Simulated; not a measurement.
# Lu2, a composed functional: a self-consistent calculation at fixed positions

Program: an electronic-structure code (development build), plane waves with its own PAW datasets. The cell is a known structure type with other elements put in, at an estimated volume. It was generated, and needn't be a real material.

## Input

Lengths are in Å, energies in eV and positions fractional. Keys for the starting density, mixing and convergence are left out.

```yaml
crystal:
  lattice:
    - [1.81770337, 3.11382413, -0.03798808]
    - [-1.83027061, 3.1210797, -0.04005328]
    - [0.00327629, -0.07148082, 5.68629953]
  atoms:
    - { symbol: Lu, position: [0.260017, 0.424889, 0.280999] }
    - { symbol: Lu, position: [0.638786, 0.734468, 0.773156] }
kpoints:
  mp_grid: { grid: [6, 6, 3], shift: [0.5, 0.5, 0.0] }
magnetization:
  spin_polarized: false
scf:
  occupations: { method: fermi_dirac }
  lower_state_search: "off"
hamiltonian:
  pseudopotentials: { kind: paw }
  xc: { exchange: r2scan, correlation: pbesol }
basis:
  ecutwfc: 500
```

## Result

- Free energy: -29510.6201 eV per cell, -14755.3101 eV per atom (its zero depends on the PAW datasets)
- Energy extrapolated to zero smearing: -29510.5626 eV per cell
- Valence electrons: 50
- k-points at the start of the run: 54
- Spin: not polarised

Electrons near each atom are the smooth valence density's integral over a sphere (radii in Å: Lu 1.40). The spheres may overlap, only waves up to 11 Å⁻¹ are summed, and the values aren't ionic charges.

| Atom | Electrons |
|---|---|
| Lu 1 | 22.72 |
| Lu 2 | 22.72 |

Long-wave Fourier components of the smooth valence density, as its integral over the cell times exp(-iG·r), in electrons:

| h k l | d, Å | Re | Im |
|---|---|---|---|
| 0 0 1 | 5.685 | -1.08 | 0.18 |
| 0 1 0 | 3.154 | -17.4 | 9.50 |
| 1 0 0 | 3.143 | -12.4 | -4.08 |
| 1 1 0 | 3.117 | -19.2 | 3.54 |
| 0 0 2 | 2.842 | -31.1 | 11.0 |
| 0 1 -1 | 2.774 | 25.9 | -8.88 |
| 1 0 -1 | 2.764 | 26.9 | 14.3 |
| 1 1 -1 | 2.762 | -26.5 | 0.33 |
| 0 1 1 | 2.742 | -20.6 | 16.3 |
| 1 0 1 | 2.737 | -29.4 | -4.37 |
| 1 1 1 | 2.704 | 25.4 | -9.35 |
| 1 1 -2 | 2.127 | 15.9 | 2.53 |
| 0 1 -2 | 2.126 | 13.9 | -2.25 |
| 1 0 -2 | 2.121 | 6.97 | 5.39 |

This state isn't known to be the ground state.
